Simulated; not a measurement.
# Pb4Mg4Ba2, a composed functional: a self-consistent calculation at fixed positions

Program: an electronic-structure code (development build), plane waves with its own PAW datasets. The cell is a crystal's, with a point defect. It was generated, and needn't be a real material.

## Input

Lengths are in Å, energies in eV and positions fractional. Keys for the starting density, mixing and convergence are left out.

```yaml
crystal:
  lattice:
    - [5.145318, -0.048198, -0.000158]
    - [-0.048198, 5.062307, 0.001273]
    - [-0.000384, 0.003083, 12.265639]
  atoms:
    - { symbol: Pb, position: [0.006332, 0.515339, 0.868457] }
    - { symbol: Pb, position: [0.495062, 0.002518, 0.133943] }
    - { symbol: Mg, position: [0.995148, 0.993723, 0.998509] }
    - { symbol: Mg, position: [0.491577, 0.497114, 0.997276] }
    - { symbol: Mg, position: [0.992081, 0.519536, 0.631986] }
    - { symbol: Mg, position: [0.501815, 0.016965, 0.363485] }
    - { symbol: Pb, position: [0.006263, 0.494262, 0.253395] }
    - { symbol: Ba, position: [0.50599, 0.997234, 0.747621] }
    - { symbol: Ba, position: [0.002689, 0.003085, 0.503764] }
    - { symbol: Pb, position: [0.498977, 0.498498, 0.505168] }
kpoints:
  mp_grid: { grid: [4, 4, 2], shift: [0.5, 0.0, 0.5] }
magnetization:
  spin_polarized: false
scf:
  occupations: { method: gaussian, width: 0.0172 }
  lower_state_search: "off"
hamiltonian:
  pseudopotentials: { kind: paw }
  xc: { exchange: r2scan, correlation: pbe }
basis:
  ecutwfc: 500
```

## Result

- Free energy: -67309.9253 eV per cell, -6730.9925 eV per atom (its zero depends on the PAW datasets)
- Energy extrapolated to zero smearing: -67309.9253 eV per cell
- Valence electrons: 116
- k-points at the start of the run: 16
- Spin: not polarised

Electrons near each atom are the smooth valence density's integral over a sphere (radii in Å: Pb 1.40, Mg 1.40, Ba 1.40). The spheres may overlap, only waves up to 11 Å⁻¹ are summed, and the values aren't ionic charges.

| Atom | Electrons |
|---|---|
| Pb 1 | 12.15 |
| Pb 2 | 12.09 |
| Mg 3 | 8.75 |
| Mg 4 | 8.75 |
| Mg 5 | 8.99 |
| Mg 6 | 8.87 |
| Pb 7 | 11.82 |
| Ba 8 | 7.33 |
| Ba 9 | 7.50 |
| Pb 10 | 12.15 |

Long-wave Fourier components of the smooth valence density, as its integral over the cell times exp(-iG·r), in electrons:

| h k l | d, Å | Re | Im |
|---|---|---|---|
| 0 0 1 | 12.266 | 1.46 | -3.60 |
| 0 0 2 | 6.133 | 13.6 | -0.40 |
| 1 0 0 | 5.145 | -0.03 | -0.82 |
| 0 1 0 | 5.062 | -9.10 | 0.70 |
| 1 0 -1 | 4.744 | 5.25 | -12.4 |
| 1 0 1 | 4.744 | 3.64 | 10.6 |
| 0 1 1 | 4.680 | 2.00 | -11.1 |
| 0 1 -1 | 4.678 | 7.61 | 12.8 |
| 0 0 3 | 4.088 | -1.16 | 7.31 |
| 1 0 -2 | 3.942 | -8.68 | -4.37 |
| 1 0 2 | 3.941 | -7.85 | 4.11 |
| 0 1 2 | 3.905 | -0.14 | -3.44 |
| 0 1 -2 | 3.903 | -1.64 | 3.85 |
| 1 -1 0 | 3.643 | -17.7 | -1.88 |

This state isn't known to be the ground state.
